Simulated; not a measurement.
# Sb2W2, PBE +U: a self-consistent calculation at fixed positions

Program: an electronic-structure code (development build), plane waves with its own PAW datasets. The cell is a known structure type with other elements put in, at an estimated volume. It was generated, and needn't be a real material.

## Input

Lengths are in Å, energies in eV and positions fractional. Keys for the starting density, mixing and convergence are left out.

```yaml
crystal:
  lattice:
    - [2.11678433, 3.66637227, 0.0]
    - [-2.11678433, 3.66637227, 0.0]
    - [0.0, 0.0, 5.94544633]
  atoms:
    - { symbol: Sb, position: [0.3333, 0.3334, 0.25] }
    - { symbol: Sb, position: [0.6666, 0.6667, 0.75] }
    - { symbol: W, position: [0.0, 0.0, 0.0], spin: 1, spin_axis: [0.0, 0.0, 1.0] }
    - { symbol: W, position: [0.0, 0.0, 0.5], spin: -1, spin_axis: [0.0, 0.0, 1.0] }
kpoints:
  mp_grid: { grid: [5, 5, 3], shift: [0.0, 0.0, 0.0] }
magnetization:
  noncollinear: true
  spin_orbit: false
scf:
  occupations: { method: fermi_dirac }
hamiltonian:
  pseudopotentials: { kind: paw }
  xc: pbe
  hubbard:
    projectors: all-electron-ortho-atomic
    sites: [{ species: W, l: d, u_eff: 0.65 }]
basis:
  ecutwfc: 420
```

## Result

- Free energy: -33734.0691 eV per cell, -8433.5173 eV per atom (its zero depends on the PAW datasets)
- Energy extrapolated to zero smearing: -33734.0311 eV per cell
- Valence electrons: 58
- k-points at the start of the run: 27
- Spin: spinor wavefunctions
- Total spin moment of the cell: about (0.0, 0.0, 0.0) μB

Electrons near each atom are the smooth valence density's integral over a sphere (radii in Å: Sb 1.40, W 1.40). The spheres may overlap, only waves up to 11 Å⁻¹ are summed, and the values aren't ionic charges. The spin moments are the program's own, under a smooth weight round each atom that overlaps its neighbours', so an atom can show some of a neighbour's spin and they needn't add up to the total.

| Atom | Electrons | Spin moment (x, y, z), μB |
|---|---|---|
| Sb 1 | 13.26 | 0.00, 0.00, 0.00 |
| Sb 2 | 13.26 | 0.00, 0.00, 0.00 |
| W 3 | 12.28 | 0.00, 0.00, 1.03 |
| W 4 | 12.28 | 0.00, 0.00, -1.03 |

Eigenvalues of the Hubbard occupation matrices (spin and orbital together):

- W 3 5d: 0.27 0.27 0.40 0.40 0.44 0.50 0.50 0.72 0.84 0.84
- W 4 5d: 0.27 0.27 0.40 0.40 0.44 0.50 0.50 0.72 0.84 0.84

Long-wave Fourier components of the smooth valence density, as its integral over the cell times exp(-iG·r), in electrons:

| h k l | d, Å | Re | Im |
|---|---|---|---|
| 0 1 0 | 3.666 | 7.52 | 0.00 |
| 1 0 0 | 3.666 | 7.52 | 0.00 |
| 1 1 0 | 3.666 | 7.52 | 0.00 |
| 0 1 1 | 3.121 | -15.8 | 0.00 |
| 0 1 -1 | 3.121 | 15.8 | 0.00 |
| 1 0 1 | 3.121 | -15.8 | 0.00 |
| 1 0 -1 | 3.121 | 15.8 | 0.00 |
| 1 1 1 | 3.121 | 15.8 | 0.00 |
| 1 1 -1 | 3.121 | -15.8 | 0.00 |
| 0 0 2 | 2.973 | -3.18 | 0.00 |
| 0 1 2 | 2.309 | 17.0 | 0.00 |
| 0 1 -2 | 2.309 | 17.0 | 0.00 |
| 1 0 2 | 2.309 | 17.0 | 0.00 |
| 1 0 -2 | 2.309 | 17.0 | 0.00 |

This state isn't known to be the ground state.
